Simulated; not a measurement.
# O4Cd2Ga2, BLYP: a self-consistent calculation at fixed positions

Program: an electronic-structure code (development build), plane waves with its own PAW datasets. The cell is a known structure type with other elements put in, then strained and with its atoms displaced. It was generated, and needn't be a real material.

## Input

Lengths are in Å, energies in eV and positions fractional. Keys for the starting density, mixing and convergence are left out.

```yaml
crystal:
  lattice:
    - [3.091613, 0.015854, 0.02951]
    - [-1.532076, 2.647171, -0.041713]
    - [0.120443, -0.127049, 12.816269]
  atoms:
    - { symbol: O, position: [0.339854, 0.6773, 0.084412] }
    - { symbol: O, position: [0.675041, 0.320584, 0.580881] }
    - { symbol: O, position: [0.343136, 0.679942, 0.416941] }
    - { symbol: O, position: [0.644685, 0.318471, 0.921078] }
    - { symbol: Cd, position: [0.332259, 0.673329, 0.251403] }
    - { symbol: Cd, position: [0.667398, 0.335358, 0.749326] }
    - { symbol: Ga, position: [0.004512, 0.018593, 0.001521] }
    - { symbol: Ga, position: [0.002148, 0.993417, 0.498544] }
kpoints:
  mp_grid: { grid: [7, 7, 2], shift: [0.0, 0.0, 0.5] }
magnetization:
  spin_polarized: false
scf:
  occupations: { method: gaussian, width: 0.0309 }
  lower_state_search: "off"
hamiltonian:
  pseudopotentials: { kind: paw }
  xc: blyp
basis:
  ecutwfc: 420
```

## Result

- Free energy: -26402.9549 eV per cell, -3300.3694 eV per atom (its zero depends on the PAW datasets)
- Energy extrapolated to zero smearing: -26402.9527 eV per cell
- Valence electrons: 90
- k-points at the start of the run: 49
- Spin: not polarised

Electrons near each atom are the smooth valence density's integral over a sphere (radii in Å: O 0.95, Cd 1.40, Ga 1.40). The spheres may overlap, only waves up to 11 Å⁻¹ are summed, and the values aren't ionic charges.

| Atom | Electrons |
|---|---|
| O 1 | 5.72 |
| O 2 | 5.71 |
| O 3 | 5.72 |
| O 4 | 5.71 |
| Cd 5 | 18.87 |
| Cd 6 | 18.83 |
| Ga 7 | 12.51 |
| Ga 8 | 12.50 |

Long-wave Fourier components of the smooth valence density, as its integral over the cell times exp(-iG·r), in electrons:

| h k l | d, Å | Re | Im |
|---|---|---|---|
| 0 0 1 | 12.813 | -0.24 | -0.48 |
| 0 0 2 | 6.406 | -0.97 | 0.03 |
| 0 0 3 | 4.271 | 0.68 | -0.61 |
| 0 0 4 | 3.203 | 37.9 | -0.10 |
| 1 0 0 | 2.684 | -4.33 | -0.36 |
| 1 -1 0 | 2.659 | -4.66 | 0.03 |
| 0 1 0 | 2.655 | -2.27 | -0.35 |
| 1 0 1 | 2.630 | -28.4 | -0.49 |
| 1 0 -1 | 2.623 | 27.5 | -0.40 |
| 1 -1 1 | 2.618 | 28.2 | 1.22 |
| 0 1 -1 | 2.610 | -28.4 | -0.83 |
| 1 -1 -1 | 2.590 | -26.8 | 0.30 |
| 0 1 1 | 2.589 | 28.2 | -2.06 |
| 0 0 5 | 2.562 | -0.72 | 0.05 |

This state isn't known to be the ground state.
